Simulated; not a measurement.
# FeAsO4, a composed functional: a self-consistent calculation at fixed positions

Program: an electronic-structure code (development build), plane waves with its own PAW datasets. The cell is a known structure type with other elements put in, at an estimated volume. It was generated, and needn't be a real material.

## Input

Lengths are in Å, energies in eV and positions fractional. Keys for the starting density, mixing and convergence are left out.

```yaml
crystal:
  lattice:
    - [-2.421667, 2.421667, 3.281606]
    - [2.421667, -2.421667, 3.281606]
    - [2.421667, 2.421667, -3.281606]
  atoms:
    - { symbol: Fe, position: [0.0, 0.0, 0.0], spin: 4.0 }
    - { symbol: As, position: [0.25, 0.75, 0.5], spin: 0.0 }
    - { symbol: O, position: [0.389, 0.35, 0.503], spin: 0.0 }
    - { symbol: O, position: [0.65, 0.153, 0.039], spin: 0.0 }
    - { symbol: O, position: [0.847, 0.886, 0.497], spin: 0.0 }
    - { symbol: O, position: [0.114, 0.611, 0.961], spin: 0.0 }
kpoints:
  mp_grid: { grid: [3, 3, 3], shift: [0, 0, 0] }
magnetization:
  spin_polarized: true
scf:
  occupations: { method: fermi_dirac }
hamiltonian:
  pseudopotentials: { kind: paw }
  xc:
    exchange: pbe
    correlation: pbe
    exx: { coeff: 0.132, omega: 0.176 }
basis:
  ecutwfc: 420
```

## Result

The hybrid ran on the mesh above. Its free energy and density were then corrected to a 5×5×5 mesh, by adding the change that a PBE run showed between the two meshes.

- Free energy: -11598.1261 eV per cell, -1933.0210 eV per atom (its zero depends on the PAW datasets)
- Valence electrons: 55
- k-points at the start of the run: 6
- Spin: collinear
- Total spin moment of the cell: about 5.0 μB

Electrons near each atom are the smooth valence density's integral over a sphere (radii in Å: Fe 1.40, As 1.40, O 0.95). The spheres may overlap, only waves up to 11 Å⁻¹ are summed, and the values aren't ionic charges. The spin moments are the program's own, from other spheres that don't overlap.

| Atom | Electrons | Spin moment, μB |
|---|---|---|
| Fe 1 | 16.18 | 3.60 |
| As 2 | 13.95 | 0.01 |
| O 3 | 5.52 | 0.20 |
| O 4 | 5.52 | 0.20 |
| O 5 | 5.52 | 0.20 |
| O 6 | 5.52 | 0.20 |

Long-wave Fourier components of the smooth valence density, as the integral over the cell of the density times exp(-iG·r), in electrons:

| h k l | d, Å | Re | Im |
|---|---|---|---|
| 0 1 0 | 3.897 | 12.4 | 9.50 |
| 0 1 -1 | 3.897 | 12.4 | -9.50 |
| 1 0 0 | 3.897 | 12.4 | -9.50 |
| 1 0 -1 | 3.897 | 12.4 | 9.50 |
| 0 0 1 | 3.425 | 1.21 | 0.00 |
| 1 -1 0 | 3.425 | 1.21 | 0.00 |
| 1 1 -1 | 3.282 | 2.99 | 0.00 |
| 1 -1 1 | 2.422 | 3.74 | 0.00 |
| 1 -1 -1 | 2.422 | 3.74 | 0.00 |
| 0 2 -1 | 2.369 | 18.0 | -14.3 |
| 1 1 0 | 2.369 | 18.0 | 14.3 |
| 1 1 -2 | 2.369 | 18.0 | 14.3 |
| 2 0 -1 | 2.369 | 18.0 | -14.3 |
| 0 1 1 | 2.057 | 6.60 | -8.43 |

This state isn't known to be the ground state. The atoms' spin moments are those before the correction to the finer mesh. A hybrid can settle in a wrong state on a partly filled d or f shell, so these values are doubtful.
